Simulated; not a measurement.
# Pd, CAM-B3LYP: a self-consistent calculation at fixed positions

Program: an electronic-structure code (development build), plane waves with its own PAW datasets. The system is an isolated atom, molecule or cluster in a periodic box.

## Input

Lengths are in Å, energies in eV and positions fractional. Keys for the starting density, mixing and convergence are left out.

```yaml
crystal:
  lattice:
    - [8.169825, 0.0, 0.0]
    - [0.0, 8.169825, 0.0]
    - [0.0, 0.0, 8.169825]
  atoms:
    - { symbol: Pd, position: [0.5, 0.5, 0.5], spin: 2.0 }
kpoints:
  mp_grid: { grid: [1, 1, 1], shift: [0, 0, 0] }
magnetization:
  spin_polarized: true
scf:
  occupations: { method: fermi_dirac }
hamiltonian:
  pseudopotentials: { kind: paw }
  xc: cam_b3lyp
basis:
  ecutwfc: 420
```

## Result

- Free energy: -6987.8961 eV per cell, -6987.8961 eV per atom (its zero depends on the PAW datasets)
- Valence electrons: 18
- k-points at the start of the run: 1
- Spin: collinear, with every site's spin moment under 0.01 μB

Electrons near each atom are the smooth valence density's integral over a sphere (radii in Å: Pd 1.40). The spheres may overlap, only waves up to 11 Å⁻¹ are summed, and the values aren't ionic charges.

| Atom | Electrons |
|---|---|
| Pd 1 | 17.03 |

Long-wave Fourier components of the smooth valence density, as its integral over the cell times exp(-iG·r), in electrons:

| h k l | d, Å | Re | Im |
|---|---|---|---|
| 0 0 1 | 8.170 | -16.9 | 0.00 |
| 0 1 0 | 8.170 | -16.9 | 0.00 |
| 1 0 0 | 8.170 | -16.9 | 0.00 |
| 0 1 1 | 5.777 | 15.9 | 0.00 |
| 0 1 -1 | 5.777 | 15.9 | 0.00 |
| 1 0 1 | 5.777 | 15.9 | 0.00 |
| 1 0 -1 | 5.777 | 15.9 | 0.00 |
| 1 1 0 | 5.777 | 15.9 | 0.00 |
| 1 -1 0 | 5.777 | 15.9 | 0.00 |
| 1 1 1 | 4.717 | -15.0 | 0.00 |
| 1 1 -1 | 4.717 | -15.0 | 0.00 |
| 1 -1 1 | 4.717 | -15.0 | 0.00 |
| 1 -1 -1 | 4.717 | -15.0 | 0.00 |
| 0 0 2 | 4.085 | 14.2 | 0.00 |

This state isn't known to be the ground state.
